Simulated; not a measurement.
# Sr4Mo4O16N, RPBE: a self-consistent calculation at fixed positions

Program: an electronic-structure code (development build), plane waves with its own PAW datasets. The cell is a crystal's, with a point defect. It was generated, and needn't be a real material.

## Input

Lengths are in Å, energies in eV and positions fractional. Keys for the starting density, mixing and convergence are left out.

```yaml
crystal:
  lattice:
    - [-2.89462, 7.816516, 6.004757]
    - [5.523966, -0.008263, -0.107901]
    - [2.878094, 2.761475, -6.222115]
  atoms:
    - { symbol: Sr, position: [0.436435, 0.621713, 0.184603] }
    - { symbol: Sr, position: [0.937971, 0.628062, 0.683876] }
    - { symbol: Sr, position: [0.063548, 0.374362, 0.310449] }
    - { symbol: Sr, position: [0.559742, 0.371216, 0.810995] }
    - { symbol: Mo, position: [0.187917, 0.122572, 0.936675] }
    - { symbol: Mo, position: [0.684713, 0.124469, 0.435884] }
    - { symbol: Mo, position: [0.315252, 0.864438, 0.565664] }
    - { symbol: Mo, position: [0.812946, 0.878494, 0.058124] }
    - { symbol: O, position: [0.08113, 0.277139, 0.98651] }
    - { symbol: O, position: [0.579088, 0.279509, 0.486052] }
    - { symbol: O, position: [0.388179, 0.925406, 0.796684] }
    - { symbol: O, position: [0.887461, 0.936223, 0.299628] }
    - { symbol: O, position: [0.216817, 0.814958, 0.12579] }
    - { symbol: O, position: [0.716556, 0.814873, 0.619587] }
    - { symbol: O, position: [0.160188, 0.657565, 0.563925] }
    - { symbol: O, position: [0.659929, 0.659306, 0.06663] }
    - { symbol: O, position: [0.419058, 0.723893, 0.520025] }
    - { symbol: O, position: [0.914705, 0.729376, 0.01014] }
    - { symbol: O, position: [0.109199, 0.062979, 0.703738] }
    - { symbol: O, position: [0.611665, 0.066213, 0.199806] }
    - { symbol: O, position: [0.281898, 0.183967, 0.38154] }
    - { symbol: O, position: [0.78393, 0.180127, 0.875049] }
    - { symbol: O, position: [0.342321, 0.339874, 0.935774] }
    - { symbol: O, position: [0.838996, 0.330102, 0.437529] }
    - { symbol: "N", position: [0.26418, 0.415738, 0.630831] }
kpoints:
  mp_grid: { grid: [2, 4, 3], shift: [0.5, 0.0, 0.0] }
magnetization:
  spin_polarized: false
scf:
  occupations: { method: fermi_dirac, width: 0.064 }
  lower_state_search: "off"
hamiltonian:
  pseudopotentials: { kind: paw }
  xc: rpbe
basis:
  ecutwfc: 420
```

## Result

- Free energy: -43559.9199 eV per cell, -1742.3968 eV per atom (its zero depends on the PAW datasets)
- Energy extrapolated to zero smearing: -43559.8742 eV per cell
- Valence electrons: 197
- k-points at the start of the run: 12
- Spin: not polarised

Electrons near each atom are the smooth valence density's integral over a sphere (radii in Å: Sr 1.40, Mo 1.40, O 0.95, N 1.02). The spheres may overlap, only waves up to 11 Å⁻¹ are summed, and the values aren't ionic charges.

| Atom | Electrons |
|---|---|
| Sr 1 | 8.01 |
| Sr 2 | 8.01 |
| Sr 3 | 8.05 |
| Sr 4 | 8.01 |
| Mo 5 | 14.84 |
| Mo 6 | 14.88 |
| Mo 7 | 15.22 |
| Mo 8 | 15.06 |
| O 9 | 5.77 |
| O 10 | 5.78 |
| O 11 | 5.78 |
| O 12 | 5.73 |
| O 13 | 5.81 |
| O 14 | 5.80 |
| O 15 | 5.88 |
| O 16 | 5.87 |
| O 17 | 5.88 |
| O 18 | 5.85 |
| O 19 | 5.77 |
| O 20 | 5.76 |
| O 21 | 5.75 |
| O 22 | 5.85 |
| O 23 | 5.88 |
| O 24 | 5.90 |
| N 25 | 4.57 |

Long-wave Fourier components of the smooth valence density, as its integral over the cell times exp(-iG·r), in electrons:

| h k l | d, Å | Re | Im |
|---|---|---|---|
| 1 0 0 | 9.562 | -1.01 | -4.86 |
| 0 0 1 | 6.580 | -3.15 | 4.05 |
| 1 0 -1 | 6.106 | -3.22 | 3.51 |
| 1 -1 -1 | 5.106 | 24.9 | -4.50 |
| 0 1 0 | 4.958 | 20.4 | -1.85 |
| 1 0 1 | 4.924 | 27.0 | 2.46 |
| 0 1 1 | 4.840 | 3.67 | -1.18 |
| 1 -1 0 | 4.791 | 2.84 | 5.03 |
| 2 0 0 | 4.781 | -27.8 | 1.27 |
| 2 0 -1 | 4.368 | 4.27 | 2.26 |
| 2 -1 -1 | 4.230 | -5.32 | -1.00 |
| 1 1 0 | 4.094 | -0.42 | 4.69 |
| 2 -1 0 | 3.826 | 4.62 | -1.69 |
| 1 1 1 | 3.810 | -1.49 | -3.18 |

This state isn't known to be the ground state.
